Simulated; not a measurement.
# F6NdAg, r2SCAN: a self-consistent calculation at fixed positions

Program: an electronic-structure code (development build), plane waves with its own PAW datasets. The cell is a known structure type with other elements put in, at an estimated volume. It was generated, and needn't be a real material.

## Input

Lengths are in Å, energies in eV and positions fractional. Keys for the starting density, mixing and convergence are left out.

```yaml
crystal:
  lattice:
    - [5.458465, 0.0, 0.0]
    - [-2.602546, 4.799282, 0.0]
    - [-0.133055, -3.170385, 5.09608]
  atoms:
    - { symbol: F, position: [0.5802, 0.4397, 0.7236] }
    - { symbol: F, position: [0.4198, 0.5603, 0.2764] }
    - { symbol: Nd, position: [0.5, 0.0, 0.5] }
    - { symbol: F, position: [0.2685, 0.8775, 0.7277] }
    - { symbol: F, position: [0.7315, 0.1225, 0.2723] }
    - { symbol: F, position: [0.8632, 0.1258, 0.7329] }
    - { symbol: F, position: [0.1368, 0.8742, 0.2671] }
    - { symbol: Ag, position: [0.0, 0.0, 0.0] }
kpoints:
  mp_grid: { grid: [4, 5, 4], shift: [0.5, 0.0, 0.5] }
magnetization:
  spin_polarized: false
scf:
  occupations: { method: fermi_dirac }
  lower_state_search: standard
hamiltonian:
  pseudopotentials: { kind: paw }
  xc: r2scan
basis:
  ecutwfc: 500
```

## Result

- Free energy: -19809.2887 eV per cell, -2476.1611 eV per atom (its zero depends on the PAW datasets)
- Energy extrapolated to zero smearing: -19809.1953 eV per cell
- Valence electrons: 75
- k-points at the start of the run: 40
- Spin: not polarised

Electrons near each atom are the smooth valence density's integral over a sphere (radii in Å: F 0.96, Nd 1.40, Ag 1.40). The spheres may overlap, only waves up to 11 Å⁻¹ are summed, and the values aren't ionic charges.

| Atom | Electrons |
|---|---|
| F 1 | 6.74 |
| F 2 | 6.74 |
| Nd 3 | 12.50 |
| F 4 | 6.73 |
| F 5 | 6.73 |
| F 6 | 6.74 |
| F 7 | 6.74 |
| Ag 8 | 17.76 |

Long-wave Fourier components of the smooth valence density, as its integral over the cell times exp(-iG·r), in electrons:

| h k l | d, Å | Re | Im |
|---|---|---|---|
| 0 0 1 | 5.096 | 0.64 | 0.00 |
| 0 1 -1 | 4.571 | 0.92 | 0.00 |
| 1 0 0 | 4.571 | 1.79 | 0.00 |
| 1 -1 0 | 4.498 | 3.31 | 0.00 |
| 0 1 0 | 4.075 | 29.7 | 0.00 |
| 1 0 -1 | 4.074 | 27.7 | 0.00 |
| 1 -1 1 | 3.978 | 28.2 | 0.00 |
| 0 1 -2 | 2.982 | 14.4 | 0.00 |
| 1 0 1 | 2.981 | 17.3 | 0.00 |
| 1 -1 -1 | 2.979 | 14.7 | 0.00 |
| 1 1 -1 | 2.792 | 5.30 | 0.00 |
| 1 -2 1 | 2.729 | 3.03 | 0.00 |
| 2 -1 0 | 2.728 | 1.63 | 0.00 |
| 0 1 1 | 2.585 | 9.67 | 0.00 |

This state isn't known to be the ground state.
